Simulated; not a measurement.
# Ir2P4, r2SCAN: a self-consistent calculation at fixed positions

Program: an electronic-structure code (development build), plane waves with its own PAW datasets. The cell is a known structure type with other elements put in, then strained and with its atoms displaced. It was generated, and needn't be a real material.

## Input

Lengths are in Å, energies in eV and positions fractional. Keys for the starting density, mixing and convergence are left out.

```yaml
crystal:
  lattice:
    - [5.316863, 0.004117, -0.07005]
    - [0.00474, 6.045722, 0.015808]
    - [-0.039302, 0.007703, 2.971716]
  atoms:
    - { symbol: Ir, position: [0.000966, 0.999351, 0.017047] }
    - { symbol: Ir, position: [0.508461, 0.502576, 0.494219] }
    - { symbol: P, position: [0.158129, 0.379749, 0.003511] }
    - { symbol: P, position: [0.831339, 0.636468, 0.991664] }
    - { symbol: P, position: [0.663232, 0.125023, 0.495611] }
    - { symbol: P, position: [0.332517, 0.875148, 0.496931] }
kpoints:
  mp_grid: { grid: [4, 3, 6], shift: [0.5, 0.0, 0.5] }
magnetization:
  spin_polarized: false
scf:
  occupations: { method: fermi_dirac }
  lower_state_search: "off"
hamiltonian:
  pseudopotentials: { kind: paw }
  xc: r2scan
basis:
  ecutwfc: 500
```

## Result

- Free energy: -26937.2719 eV per cell, -4489.5453 eV per atom (its zero depends on the PAW datasets)
- Energy extrapolated to zero smearing: -26937.2186 eV per cell
- Valence electrons: 54
- k-points at the start of the run: 36
- Spin: not polarised

Electrons near each atom are the smooth valence density's integral over a sphere (radii in Å: Ir 1.40, P 1.39). The spheres may overlap, only waves up to 11 Å⁻¹ are summed, and the values aren't ionic charges.

| Atom | Electrons |
|---|---|
| Ir 1 | 16.29 |
| Ir 2 | 16.23 |
| P 3 | 4.66 |
| P 4 | 4.84 |
| P 5 | 4.74 |
| P 6 | 4.78 |

Long-wave Fourier components of the smooth valence density, as its integral over the cell times exp(-iG·r), in electrons:

| h k l | d, Å | Re | Im |
|---|---|---|---|
| 0 1 0 | 6.046 | 0.12 | 0.56 |
| 1 0 0 | 5.316 | 0.09 | 0.74 |
| 1 1 0 | 3.995 | 20.8 | -0.79 |
| 1 -1 0 | 3.989 | 20.9 | -0.55 |
| 0 2 0 | 3.023 | 19.9 | -0.22 |
| 0 0 1 | 2.971 | -0.06 | -1.47 |
| 0 1 1 | 2.672 | 13.9 | -0.71 |
| 0 1 -1 | 2.661 | 13.9 | 0.68 |
| 2 0 0 | 2.658 | 15.0 | -1.16 |
| 1 2 0 | 2.630 | 4.09 | 0.68 |
| 1 -2 0 | 2.626 | -4.11 | -0.27 |
| 1 0 -1 | 2.623 | 19.7 | 0.12 |
| 1 0 1 | 2.565 | 18.9 | -1.01 |
| 2 1 0 | 2.434 | -2.39 | 0.87 |

This state isn't known to be the ground state.
